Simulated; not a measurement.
# YBaFe2O5, r2SCAN: a self-consistent calculation at fixed positions

Program: an electronic-structure code (development build), plane waves with its own PAW datasets. The cell is disordered. It was generated, and needn't be a real material.

## Input

Lengths are in Å, energies in eV and positions fractional. Keys for the starting density, mixing and convergence are left out.

```yaml
crystal:
  lattice:
    - [4.540939, 0.401854, -0.030555]
    - [0.182366, 4.335381, 0.063909]
    - [-0.739976, -0.39662, 5.947005]
  atoms:
    - { symbol: "Y", position: [0.633536, 0.036118, 0.770542] }
    - { symbol: Ba, position: [0.897049, 0.113515, 0.301334] }
    - { symbol: Fe, position: [0.443676, 0.702809, 0.141023] }
    - { symbol: Fe, position: [0.976968, 0.514357, 0.946854] }
    - { symbol: O, position: [0.384479, 0.345511, 0.466049] }
    - { symbol: O, position: [0.144492, 0.28902, 0.679333] }
    - { symbol: O, position: [0.267662, 0.127397, 0.023349] }
    - { symbol: O, position: [0.418301, 0.559556, 0.706885] }
    - { symbol: O, position: [0.985352, 0.638784, 0.616353] }
kpoints:
  mp_grid: { grid: [4, 4, 3], shift: [0.5, 0.5, 0.5] }
magnetization:
  spin_polarized: false
scf:
  occupations: { method: fermi_dirac }
  lower_state_search: "off"
hamiltonian:
  pseudopotentials: { kind: paw }
  xc: r2scan
basis:
  ecutwfc: 500
```

## Result

- Free energy: -21624.7171 eV per cell, -2402.7463 eV per atom (its zero depends on the PAW datasets)
- Energy extrapolated to zero smearing: -21624.5656 eV per cell
- Valence electrons: 83
- k-points at the start of the run: 24
- Spin: not polarised

Electrons near each atom are the smooth valence density's integral over a sphere (radii in Å: Y 1.40, Ba 1.40, Fe 1.40, O 0.95). The spheres may overlap, only waves up to 11 Å⁻¹ are summed, and the values aren't ionic charges.

| Atom | Electrons |
|---|---|
| Y 1 | 8.96 |
| Ba 2 | 7.56 |
| Fe 3 | 15.41 |
| Fe 4 | 15.86 |
| O 5 | 5.56 |
| O 6 | 5.63 |
| O 7 | 5.64 |
| O 8 | 5.56 |
| O 9 | 5.57 |

Long-wave Fourier components of the smooth valence density, as the integral over the cell of the density times exp(-iG·r), in electrons:

| h k l | d, Å | Re | Im |
|---|---|---|---|
| 0 0 1 | 5.946 | 13.8 | 7.25 |
| 1 0 0 | 4.482 | -0.23 | -8.45 |
| 0 1 0 | 4.300 | -14.6 | 1.58 |
| 1 0 -1 | 3.825 | 3.78 | -9.05 |
| 0 1 -1 | 3.552 | -10.3 | 14.4 |
| 0 1 1 | 3.420 | 1.81 | 2.84 |
| 1 0 1 | 3.376 | -0.13 | 7.14 |
| 1 1 0 | 3.314 | -10.7 | -1.82 |
| 1 1 -1 | 3.064 | 4.10 | 1.34 |
| 0 0 2 | 2.973 | 1.32 | -10.1 |
| 1 -1 0 | 2.928 | -5.07 | 13.2 |
| 1 1 1 | 2.751 | -18.5 | -27.8 |
| 1 -1 -1 | 2.688 | -16.8 | 7.26 |
| 1 0 -2 | 2.640 | 19.5 | -16.5 |

This state isn't known to be the ground state. Spin polarisation was switched off, and a magnetic state may lie much lower.
